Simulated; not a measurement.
# Cu2ErGe2, PBE +U with spin-orbit coupling: a self-consistent calculation at fixed positions

Program: an electronic-structure code (development build), plane waves with its own PAW datasets. The cell is a known structure type with other elements put in, then strained and with its atoms displaced. It was generated, and needn't be a real material.

## Input

Lengths are in Å, energies in eV and positions fractional. Keys for the starting density, mixing and convergence are left out.

```yaml
crystal:
  lattice:
    - [0.010117, 3.970915, -0.013198]
    - [3.970551, 0.010117, 0.002877]
    - [1.986611, 2.007592, -5.201531]
  atoms:
    - { symbol: Cu, position: [0.363893, 0.387706, 0.232121] }
    - { symbol: Cu, position: [0.587077, 0.676825, 0.793733] }
    - { symbol: Er, position: [0.993254, 0.991312, 0.985321] }
    - { symbol: Ge, position: [0.72559, 0.254254, 0.471587] }
    - { symbol: Ge, position: [0.199675, 0.755914, 0.500819] }
kpoints:
  mp_grid: { grid: [5, 5, 4], shift: [0.5, 0.0, 0.0] }
magnetization:
  noncollinear: true
  spin_orbit: true
scf:
  occupations: { method: fermi_dirac, width: 0.0416 }
hamiltonian:
  pseudopotentials: { kind: paw_fr }
  xc: pbe
  hubbard:
    projectors: all-electron-ortho-atomic
    sites: [{ species: Cu, l: d, u: 5.98, j: 0.38 }]
basis:
  ecutwfc: 420
```

## Result

- Free energy: -33941.2377 eV per cell, -6788.2475 eV per atom (its zero depends on the PAW datasets)
- Energy extrapolated to zero smearing: -33941.1598 eV per cell
- Valence electrons: 88
- k-points at the start of the run: 51
- Spin: spinor wavefunctions, with every site's spin moment under 0.01 μB

Electrons near each atom are the smooth valence density's integral over a sphere (radii in Å: Cu 1.40, Er 1.40, Ge 1.40). The spheres may overlap, only waves up to 11 Å⁻¹ are summed, and the values aren't ionic charges.

| Atom | Electrons |
|---|---|
| Cu 1 | 19.04 |
| Cu 2 | 18.91 |
| Er 3 | 19.97 |
| Ge 4 | 13.11 |
| Ge 5 | 13.06 |

Eigenvalues of the Hubbard occupation matrices (spin and orbital together):

- Cu 1 3d: 0.96 0.96 0.98 0.98 0.98 0.98 0.98 0.98 0.98 0.98
- Cu 2 3d: 0.97 0.97 0.98 0.98 0.98 0.98 0.98 0.98 0.98 0.98

Long-wave Fourier components of the smooth valence density, as its integral over the cell times exp(-iG·r), in electrons:

| h k l | d, Å | Re | Im |
|---|---|---|---|
| 0 0 1 | 5.196 | 1.25 | -0.90 |
| 1 0 1 | 3.717 | -8.31 | 0.46 |
| 0 1 0 | 3.711 | -2.71 | 4.85 |
| 0 1 1 | 3.707 | -13.1 | 10.2 |
| 1 0 0 | 3.701 | -5.96 | -2.63 |
| 1 1 1 | 2.815 | 23.1 | -6.31 |
| 1 -1 0 | 2.800 | 21.9 | 4.60 |
| 1 0 2 | 2.619 | 23.8 | 2.13 |
| 0 1 -1 | 2.612 | 32.4 | -2.84 |
| 0 1 2 | 2.608 | 23.0 | 0.93 |
| 1 0 -1 | 2.602 | 22.9 | 1.98 |
| 0 0 2 | 2.598 | 5.11 | 9.47 |
| 1 1 2 | 2.479 | 38.6 | 7.46 |
| 1 1 0 | 2.471 | 28.2 | 4.71 |

A later search on this cell and these settings reached a state 202 meV per atom lower, so the state above isn't the ground state. An open f shell has many self-consistent states, and a run often ends in a higher one.
